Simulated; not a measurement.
# V2Hf4, PBE: a self-consistent calculation at fixed positions

Program: an electronic-structure code (development build), plane waves with its own PAW datasets. The cell is a known structure type with other elements put in, at an estimated volume. It was generated, and needn't be a real material.

## Input

Lengths are in Å, energies in eV and positions fractional. Keys for the starting density, mixing and convergence are left out.

```yaml
crystal:
  lattice:
    - [-3.22363, 3.22363, 2.643326]
    - [3.22363, -3.22363, 2.643326]
    - [3.22363, 3.22363, -2.643326]
  atoms:
    - { symbol: V, position: [0.25, 0.25, 0.0] }
    - { symbol: V, position: [0.75, 0.75, 0.0] }
    - { symbol: Hf, position: [0.663, 0.163, 0.826] }
    - { symbol: Hf, position: [0.163, 0.337, 0.5] }
    - { symbol: Hf, position: [0.337, 0.837, 0.174] }
    - { symbol: Hf, position: [0.837, 0.663, 0.5] }
kpoints:
  mp_grid: { grid: [5, 5, 4], shift: [0.5, 0.5, 0.5] }
magnetization:
  spin_polarized: false
scf:
  occupations: { method: fermi_dirac }
  lower_state_search: "off"
hamiltonian:
  pseudopotentials: { kind: paw }
  xc: pbe
basis:
  ecutwfc: 420
```

## Result

- Free energy: -68708.9373 eV per cell, -11451.4895 eV per atom (its zero depends on the PAW datasets)
- Energy extrapolated to zero smearing: -68708.7861 eV per cell
- Valence electrons: 130
- k-points at the start of the run: 30
- Spin: not polarised

Electrons near each atom are the smooth valence density's integral over a sphere (radii in Å: V 1.40, Hf 1.40). The spheres may overlap, only waves up to 11 Å⁻¹ are summed, and the values aren't ionic charges.

| Atom | Electrons |
|---|---|
| V 1 | 12.63 |
| V 2 | 12.63 |
| Hf 3 | 24.15 |
| Hf 4 | 24.15 |
| Hf 5 | 24.15 |
| Hf 6 | 24.15 |

Long-wave Fourier components of the smooth valence density, as its integral over the cell times exp(-iG·r), in electrons:

| h k l | d, Å | Re | Im |
|---|---|---|---|
| 0 0 1 | 4.559 | -2.00 | 0.00 |
| 1 -1 0 | 4.559 | -2.00 | 0.00 |
| 1 -1 1 | 3.224 | -15.9 | 0.00 |
| 1 -1 -1 | 3.224 | -15.9 | 0.00 |
| 1 1 -1 | 2.643 | 48.4 | 0.00 |
| 0 1 -2 | 2.531 | -46.5 | 0.00 |
| 1 0 1 | 2.531 | -46.5 | 0.00 |
| 0 1 1 | 2.531 | 46.5 | 0.00 |
| 1 0 -2 | 2.531 | 46.5 | 0.00 |
| 1 -2 0 | 2.531 | -46.5 | 0.00 |
| 1 -2 1 | 2.531 | 46.5 | 0.00 |
| 2 -1 0 | 2.531 | 46.5 | 0.00 |
| 2 -1 -1 | 2.531 | -46.5 | 0.00 |
| 1 1 0 | 2.287 | -28.1 | 0.00 |

This state isn't known to be the ground state.
